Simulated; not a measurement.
# Si2Cr2Lu, a composed functional: a self-consistent calculation at fixed positions

Program: an electronic-structure code (development build), plane waves with its own PAW datasets. The cell is a known structure type with other elements put in, at an estimated volume. It was generated, and needn't be a real material.

## Input

Lengths are in Å, energies in eV and positions fractional. Keys for the starting density, mixing and convergence are left out.

```yaml
crystal:
  lattice:
    - [0.0, 3.916647, 0.0]
    - [3.916647, 0.0, 0.0]
    - [1.958324, 1.958324, -4.76166]
  atoms:
    - { symbol: Si, position: [0.375, 0.375, 0.25] }
    - { symbol: Si, position: [0.625, 0.625, 0.75] }
    - { symbol: Cr, position: [0.75, 0.25, 0.5] }
    - { symbol: Cr, position: [0.25, 0.75, 0.5] }
    - { symbol: Lu, position: [0.0, 0.0, 0.0] }
kpoints:
  mp_grid: { grid: [5, 5, 4], shift: [0.5, 0.5, 0.5] }
magnetization:
  spin_polarized: false
scf:
  occupations: { method: fermi_dirac }
  lower_state_search: "off"
hamiltonian:
  pseudopotentials: { kind: paw }
  xc: { exchange: { rpbe: 0.42, b88: 0.58 }, correlation: lyp }
basis:
  ecutwfc: 420
```

## Result

- Free energy: -22793.8922 eV per cell, -4558.7784 eV per atom (its zero depends on the PAW datasets)
- Energy extrapolated to zero smearing: -22793.8005 eV per cell
- Valence electrons: 61
- k-points at the start of the run: 30
- Spin: not polarised

Electrons near each atom are the smooth valence density's integral over a sphere (radii in Å: Si 1.40, Cr 1.40, Lu 1.40). The spheres may overlap, only waves up to 11 Å⁻¹ are summed, and the values aren't ionic charges.

| Atom | Electrons |
|---|---|
| Si 1 | 4.15 |
| Si 2 | 4.15 |
| Cr 3 | 14.00 |
| Cr 4 | 14.00 |
| Lu 5 | 22.98 |

Long-wave Fourier components of the smooth valence density, as its integral over the cell times exp(-iG·r), in electrons:

| h k l | d, Å | Re | Im |
|---|---|---|---|
| 0 0 1 | 4.762 | -2.64 | 0.00 |
| 0 1 0 | 3.622 | 16.5 | 0.00 |
| 0 1 1 | 3.622 | 16.5 | 0.00 |
| 1 0 0 | 3.622 | 16.5 | 0.00 |
| 1 0 1 | 3.622 | 16.5 | 0.00 |
| 1 1 1 | 2.769 | 0.32 | 0.00 |
| 1 -1 0 | 2.769 | 0.33 | 0.00 |
| 0 1 2 | 2.466 | 15.9 | 0.00 |
| 0 1 -1 | 2.466 | 15.9 | 0.00 |
| 1 0 2 | 2.466 | 15.9 | 0.00 |
| 1 0 -1 | 2.466 | 15.9 | 0.00 |
| 1 1 0 | 2.394 | 30.5 | 0.00 |
| 1 1 2 | 2.394 | 30.5 | 0.00 |
| 1 -1 1 | 2.394 | 30.5 | 0.00 |

This state isn't known to be the ground state.
